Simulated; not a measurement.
# Au6MgBa2Re, a composed functional: a self-consistent calculation at fixed positions

Program: an electronic-structure code (development build), plane waves with its own PAW datasets. The cell is a known structure type with other elements put in, at an estimated volume. It was generated, and needn't be a real material.

## Input

Lengths are in Å, energies in eV and positions fractional. Keys for the starting density, mixing and convergence are left out.

```yaml
crystal:
  lattice:
    - [0.0, 4.714054, 4.714054]
    - [4.714054, 0.0, 4.714054]
    - [4.714054, 4.714054, 0.0]
  atoms:
    - { symbol: Au, position: [0.75, 0.25, 0.25] }
    - { symbol: Au, position: [0.25, 0.75, 0.25] }
    - { symbol: Au, position: [0.25, 0.75, 0.75] }
    - { symbol: Au, position: [0.75, 0.25, 0.75] }
    - { symbol: Au, position: [0.25, 0.25, 0.75] }
    - { symbol: Au, position: [0.75, 0.75, 0.25] }
    - { symbol: Mg, position: [0.5, 0.5, 0.5] }
    - { symbol: Ba, position: [0.25, 0.25, 0.25] }
    - { symbol: Ba, position: [0.75, 0.75, 0.75] }
    - { symbol: Re, position: [0.0, 0.0, 0.0] }
kpoints:
  mp_grid: { grid: [4, 4, 4], shift: [0.0, 0.0, 0.0] }
magnetization:
  spin_polarized: false
scf:
  occupations: { method: fermi_dirac, width: 0.0158 }
  lower_state_search: "off"
hamiltonian:
  pseudopotentials: { kind: paw }
  xc: { exchange: r2scan, correlation: pbe }
basis:
  ecutwfc: 500
```

## Result

- Free energy: -103699.3071 eV per cell, -10369.9307 eV per atom (its zero depends on the PAW datasets)
- Energy extrapolated to zero smearing: -103699.3043 eV per cell
- Valence electrons: 159
- k-points at the start of the run: 8
- Spin: not polarised

Electrons near each atom are the smooth valence density's integral over a sphere (radii in Å: Au 1.40, Mg 1.40, Ba 1.40, Re 1.40). The spheres may overlap, only waves up to 11 Å⁻¹ are summed, and the values aren't ionic charges.

| Atom | Electrons |
|---|---|
| Au 1 | 18.16 |
| Au 2 | 18.16 |
| Au 3 | 18.16 |
| Au 4 | 18.16 |
| Au 5 | 18.16 |
| Au 6 | 18.16 |
| Mg 7 | 10.25 |
| Ba 8 | 7.41 |
| Ba 9 | 7.41 |
| Re 10 | 14.59 |

Long-wave Fourier components of the smooth valence density, as its integral over the cell times exp(-iG·r), in electrons:

| h k l | d, Å | Re | Im |
|---|---|---|---|
| 0 0 1 | 5.443 | 3.58 | 0.00 |
| 0 1 0 | 5.443 | 3.58 | 0.00 |
| 1 0 0 | 5.443 | 3.58 | 0.00 |
| 1 1 1 | 5.443 | 3.58 | 0.00 |
| 0 1 1 | 4.714 | 38.7 | 0.00 |
| 1 0 1 | 4.714 | 38.7 | 0.00 |
| 1 1 0 | 4.714 | 38.7 | 0.00 |
| 0 1 -1 | 3.333 | -0.96 | 0.00 |
| 1 0 -1 | 3.333 | -0.96 | 0.00 |
| 1 1 2 | 3.333 | -0.96 | 0.00 |
| 1 2 1 | 3.333 | -0.96 | 0.00 |
| 1 -1 0 | 3.333 | -0.96 | 0.00 |
| 2 1 1 | 3.333 | -0.96 | 0.00 |
| 0 1 2 | 2.843 | 0.84 | 0.00 |

This state isn't known to be the ground state.
